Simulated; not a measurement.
# NaRb3Fe2F8, a composed functional: a self-consistent calculation at fixed positions

Program: an electronic-structure code (development build), plane waves with its own PAW datasets. The cell is a known structure type with other elements put in, at an estimated volume. It was generated, and needn't be a real material.

## Input

Lengths are in Å, energies in eV and positions fractional. Keys for the starting density, mixing and convergence are left out.

```yaml
crystal:
  lattice:
    - [5.8200556, 0.0, 0.0]
    - [-2.9100273, 5.04031839, 0.0]
    - [0.0, 0.0, 7.57559659]
  atoms:
    - { symbol: Na, position: [0.0, 0.0, 0.0] }
    - { symbol: Rb, position: [0.0, 0.0, 0.5] }
    - { symbol: Rb, position: [0.3333, 0.6667, 0.145] }
    - { symbol: Rb, position: [0.6667, 0.3333, 0.855] }
    - { symbol: Fe, position: [0.3333, 0.6667, 0.743] }
    - { symbol: Fe, position: [0.6667, 0.3333, 0.257] }
    - { symbol: F, position: [0.3333, 0.6667, 0.542] }
    - { symbol: F, position: [0.6667, 0.3333, 0.458] }
    - { symbol: F, position: [0.188, 0.812, 0.827] }
    - { symbol: F, position: [0.188, 0.376, 0.827] }
    - { symbol: F, position: [0.624, 0.812, 0.827] }
    - { symbol: F, position: [0.812, 0.188, 0.173] }
    - { symbol: F, position: [0.376, 0.188, 0.173] }
    - { symbol: F, position: [0.812, 0.624, 0.173] }
kpoints:
  mp_grid: { grid: [4, 4, 3], shift: [0.0, 0.0, 0.5] }
magnetization:
  spin_polarized: false
scf:
  occupations: { method: fermi_dirac }
  lower_state_search: "off"
hamiltonian:
  pseudopotentials: { kind: paw }
  xc: { exchange: r2scan, correlation: pbe }
basis:
  ecutwfc: 500
```

## Result

- Free energy: -26766.2444 eV per cell, -1911.8746 eV per atom (its zero depends on the PAW datasets)
- Energy extrapolated to zero smearing: -26766.1625 eV per cell
- Valence electrons: 124
- k-points at the start of the run: 17
- Spin: not polarised

Electrons near each atom are the smooth valence density's integral over a sphere (radii in Å: Na 1.40, Rb 1.40, Fe 1.40, F 0.96). The spheres may overlap, only waves up to 11 Å⁻¹ are summed, and the values aren't ionic charges.

| Atom | Electrons |
|---|---|
| Na 1 | 8.42 |
| Rb 2 | 7.46 |
| Rb 3 | 7.51 |
| Rb 4 | 7.51 |
| Fe 5 | 21.03 |
| Fe 6 | 21.03 |
| F 7 | 7.04 |
| F 8 | 7.04 |
| F 9 | 6.96 |
| F 10 | 6.96 |
| F 11 | 6.96 |
| F 12 | 6.96 |
| F 13 | 6.96 |
| F 14 | 6.96 |

Long-wave Fourier components of the smooth valence density, as its integral over the cell times exp(-iG·r), in electrons:

| h k l | d, Å | Re | Im |
|---|---|---|---|
| 0 0 1 | 7.576 | 14.8 | 0.00 |
| 0 1 0 | 5.040 | -12.0 | 0.00 |
| 1 0 0 | 5.040 | -12.0 | 0.00 |
| 1 -1 0 | 5.040 | -12.0 | 0.00 |
| 0 1 1 | 4.196 | -25.3 | 0.00 |
| 0 1 -1 | 4.196 | 35.4 | 0.00 |
| 1 0 1 | 4.196 | 35.4 | 0.00 |
| 1 0 -1 | 4.196 | -25.3 | 0.00 |
| 1 -1 1 | 4.196 | -25.3 | 0.00 |
| 1 -1 -1 | 4.196 | 35.4 | 0.00 |
| 0 0 2 | 3.788 | -25.5 | 0.00 |
| 0 1 2 | 3.028 | 21.3 | 0.00 |
| 0 1 -2 | 3.028 | 15.2 | 0.00 |
| 1 0 2 | 3.028 | 15.2 | 0.00 |

This state isn't known to be the ground state.
